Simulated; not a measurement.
# Ni2ZnSbS4, PBE +U: a self-consistent calculation at fixed positions

Program: an electronic-structure code (development build), plane waves with its own PAW datasets. The cell is a known structure type with other elements put in, at an estimated volume. It was generated, and needn't be a real material.

## Input

Lengths are in Å, energies in eV and positions fractional. Keys for the starting density, mixing and convergence are left out.

```yaml
crystal:
  lattice:
    - [0.0, 5.33245754, 0.0]
    - [5.33245754, 0.0, 0.0]
    - [2.66622877, 2.66622877, -5.32323366]
  atoms:
    - { symbol: Ni, position: [0.0, 0.0, 0.0], spin: 2.0 }
    - { symbol: Ni, position: [0.75, 0.25, 0.5], spin: 2.0 }
    - { symbol: Zn, position: [0.25, 0.75, 0.5] }
    - { symbol: Sb, position: [0.5, 0.5, 0.0] }
    - { symbol: S, position: [0.37161, 0.88441, 0.74358] }
    - { symbol: S, position: [0.11559, 0.11519, 0.25642] }
    - { symbol: S, position: [0.88481, 0.37201, 0.74358] }
    - { symbol: S, position: [0.62799, 0.62839, 0.25642] }
kpoints:
  mp_grid: { grid: [4, 4, 4], shift: [0.0, 0.0, 0.5] }
magnetization:
  spin_polarized: true
scf:
  occupations: { method: fermi_dirac }
hamiltonian:
  pseudopotentials: { kind: paw }
  xc: pbe
  hubbard:
    projectors: all-electron-ortho-atomic
    sites:
      - { species: Ni, l: d, u_eff: 5.78 }
      - { species: S, l: p, u_eff: 0.0 }
    v: [{ species: [Ni, S], l: [d, p], v: 0.39, r_cut: 2.746 }]
total_charge: -1
basis:
  ecutwfc: 420
```

## Result

- Free energy: -25079.0725 eV per cell, -3134.8841 eV per atom (its zero depends on the PAW datasets)
- Energy extrapolated to zero smearing: -25079.0555 eV per cell
- Valence electrons: 88
- k-points at the start of the run: 32 (the crystal's symmetry wasn't imposed)
- Spin: collinear
- Total spin moment of the cell: about 2.0 μB

Electrons near each atom are the smooth valence density's integral over a sphere (radii in Å: Ni 1.38, Zn 1.40, Sb 1.40, S 1.32). The spheres may overlap, only waves up to 11 Å⁻¹ are summed, and the values aren't ionic charges. The spin moments are the program's own, from other spheres that don't overlap.

| Atom | Electrons | Spin moment, μB |
|---|---|---|
| Ni 1 | 17.82 | 0.89 |
| Ni 2 | 17.81 | 0.88 |
| Zn 3 | 11.71 | 0.00 |
| Sb 4 | 13.52 | 0.00 |
| S 5 | 5.64 | 0.01 |
| S 6 | 5.64 | 0.02 |
| S 7 | 5.64 | 0.03 |
| S 8 | 5.64 | 0.01 |

Long-wave Fourier components of the smooth valence density, as its integral over the cell times exp(-iG·r), in electrons:

| h k l | d, Å | Re | Im |
|---|---|---|---|
| 0 0 1 | 5.323 | 0.97 | 0.01 |
| 0 1 0 | 4.768 | 4.74 | -5.74 |
| 0 1 1 | 4.768 | 4.76 | 5.79 |
| 1 0 0 | 4.768 | 4.75 | 5.76 |
| 1 0 1 | 4.768 | 4.71 | -5.77 |
| 1 1 1 | 3.771 | 1.06 | 0.05 |
| 1 -1 0 | 3.771 | 1.10 | 0.01 |
| 1 1 0 | 3.077 | 45.1 | -11.1 |
| 1 1 2 | 3.077 | 45.2 | 11.1 |
| 1 -1 1 | 3.077 | 45.1 | -11.1 |
| 1 -1 -1 | 3.077 | 45.1 | 11.1 |
| 0 1 2 | 2.954 | 4.44 | -5.28 |
| 0 1 -1 | 2.954 | 4.51 | 5.19 |
| 1 0 2 | 2.954 | 4.50 | 5.29 |

This state isn't known to be the ground state.
